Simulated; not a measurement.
# Ru2F4, r2SCAN: a self-consistent calculation at fixed positions

Program: an electronic-structure code (development build), plane waves with its own PAW datasets. The cell is a known structure type with other elements put in, at an estimated volume. It was generated, and needn't be a real material.

## Input

Lengths are in Å, energies in eV and positions fractional. Keys for the starting density, mixing and convergence are left out.

```yaml
crystal:
  lattice:
    - [4.808633, 0.0, 0.0]
    - [0.0, 4.808633, 0.0]
    - [0.0, 0.0, 3.325653]
  atoms:
    - { symbol: Ru, position: [0.0, 0.0, 0.0] }
    - { symbol: Ru, position: [0.5, 0.5, 0.5] }
    - { symbol: F, position: [0.3058, 0.3058, 0.0] }
    - { symbol: F, position: [0.1942, 0.8058, 0.5] }
    - { symbol: F, position: [0.6942, 0.6942, 0.0] }
    - { symbol: F, position: [0.8058, 0.1942, 0.5] }
kpoints:
  mp_grid: { grid: [4, 4, 5], shift: [0.5, 0.5, 0.0] }
magnetization:
  spin_polarized: false
scf:
  occupations: { method: gaussian, width: 0.0263 }
  lower_state_search: "off"
hamiltonian:
  pseudopotentials: { kind: paw }
  xc: r2scan
basis:
  ecutwfc: 500
```

## Result

- Free energy: -15016.5466 eV per cell, -2502.7578 eV per atom (its zero depends on the PAW datasets)
- Energy extrapolated to zero smearing: -15016.5466 eV per cell
- Valence electrons: 60
- k-points at the start of the run: 9
- Spin: not polarised

Electrons near each atom are the smooth valence density's integral over a sphere (radii in Å: Ru 1.40, F 0.96). The spheres may overlap, only waves up to 11 Å⁻¹ are summed, and the values aren't ionic charges.

| Atom | Electrons |
|---|---|
| Ru 1 | 14.99 |
| Ru 2 | 14.99 |
| F 3 | 6.75 |
| F 4 | 6.75 |
| F 5 | 6.75 |
| F 6 | 6.75 |

Long-wave Fourier components of the smooth valence density, as its integral over the cell times exp(-iG·r), in electrons:

| h k l | d, Å | Re | Im |
|---|---|---|---|
| 1 1 0 | 3.400 | 23.8 | 0.00 |
| 1 -1 0 | 3.400 | 23.8 | 0.00 |
| 0 1 1 | 2.735 | 10.6 | 0.00 |
| 0 1 -1 | 2.735 | 10.6 | 0.00 |
| 1 0 1 | 2.735 | 10.6 | 0.00 |
| 1 0 -1 | 2.735 | 10.6 | 0.00 |
| 0 2 0 | 2.404 | 0.95 | 0.00 |
| 2 0 0 | 2.404 | 0.95 | 0.00 |
| 1 1 1 | 2.377 | -16.4 | 0.00 |
| 1 1 -1 | 2.377 | -16.4 | 0.00 |
| 1 -1 1 | 2.377 | 16.4 | 0.00 |
| 1 -1 -1 | 2.377 | 16.4 | 0.00 |
| 1 2 0 | 2.151 | 10.3 | 0.00 |
| 1 -2 0 | 2.151 | -10.3 | 0.00 |

This state isn't known to be the ground state.
